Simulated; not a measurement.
# Pu2SO2, PBE: a self-consistent calculation at fixed positions

Program: an electronic-structure code (development build), plane waves with its own PAW datasets. The cell matches entry 2310990 of the Crystallography Open Database, at 1.040 times its volume per atom.

## Input

Lengths are in Å, energies in eV and positions fractional. Keys for the starting density, mixing and convergence are left out.

```yaml
crystal:
  lattice:
    - [1.989121, 3.445257, 0.0]
    - [-1.989121, 3.445257, 0.0]
    - [0.0, 0.0, 6.877588]
  atoms:
    - { symbol: Pu, position: [0.3333, 0.3334, 0.29] }
    - { symbol: Pu, position: [0.6667, 0.6666, 0.71] }
    - { symbol: S, position: [0.0, 0.0, 0.0] }
    - { symbol: O, position: [0.3333, 0.3334, 0.64] }
    - { symbol: O, position: [0.6667, 0.6666, 0.36] }
kpoints:
  mp_grid: { grid: [5, 5, 3], shift: [0.0, 0.0, 0.0] }
magnetization:
  spin_polarized: false
scf:
  occupations: { method: fermi_dirac }
  lower_state_search: "off"
hamiltonian:
  pseudopotentials: { kind: paw }
  xc: pbe
basis:
  ecutwfc: 420
```

## Result

- Free energy: -32184.6509 eV per cell, -6436.9302 eV per atom (its zero depends on the PAW datasets)
- Energy extrapolated to zero smearing: -32184.2040 eV per cell
- Valence electrons: 50
- k-points at the start of the run: 24
- Spin: not polarised

Electrons near each atom are the smooth valence density's integral over a sphere (radii in Å: Pu 1.40, S 1.32, O 0.95). The spheres may overlap, only waves up to 11 Å⁻¹ are summed, and the values aren't ionic charges.

| Atom | Electrons |
|---|---|
| Pu 1 | 13.20 |
| Pu 2 | 13.20 |
| S 3 | 5.30 |
| O 4 | 5.67 |
| O 5 | 5.67 |

Long-wave Fourier components of the smooth valence density, as the integral over the cell of the density times exp(-iG·r), in electrons:

| h k l | d, Å | Re | Im |
|---|---|---|---|
| 0 0 1 | 6.878 | -8.76 | 0.00 |
| 0 1 0 | 3.445 | -10.3 | 0.00 |
| 1 0 0 | 3.445 | -10.3 | 0.00 |
| 1 1 0 | 3.445 | -10.3 | 0.00 |
| 0 0 2 | 3.439 | -13.8 | 0.00 |
| 0 1 1 | 3.080 | 0.84 | 0.00 |
| 0 1 -1 | 3.080 | 14.4 | 0.00 |
| 1 0 1 | 3.080 | 0.83 | 0.00 |
| 1 0 -1 | 3.080 | 14.4 | 0.00 |
| 1 1 1 | 3.080 | 14.4 | 0.00 |
| 1 1 -1 | 3.080 | 0.83 | 0.00 |
| 0 1 2 | 2.434 | 5.12 | 0.00 |
| 0 1 -2 | 2.434 | 8.96 | 0.00 |
| 1 0 2 | 2.434 | 5.11 | 0.00 |

This state isn't known to be the ground state.
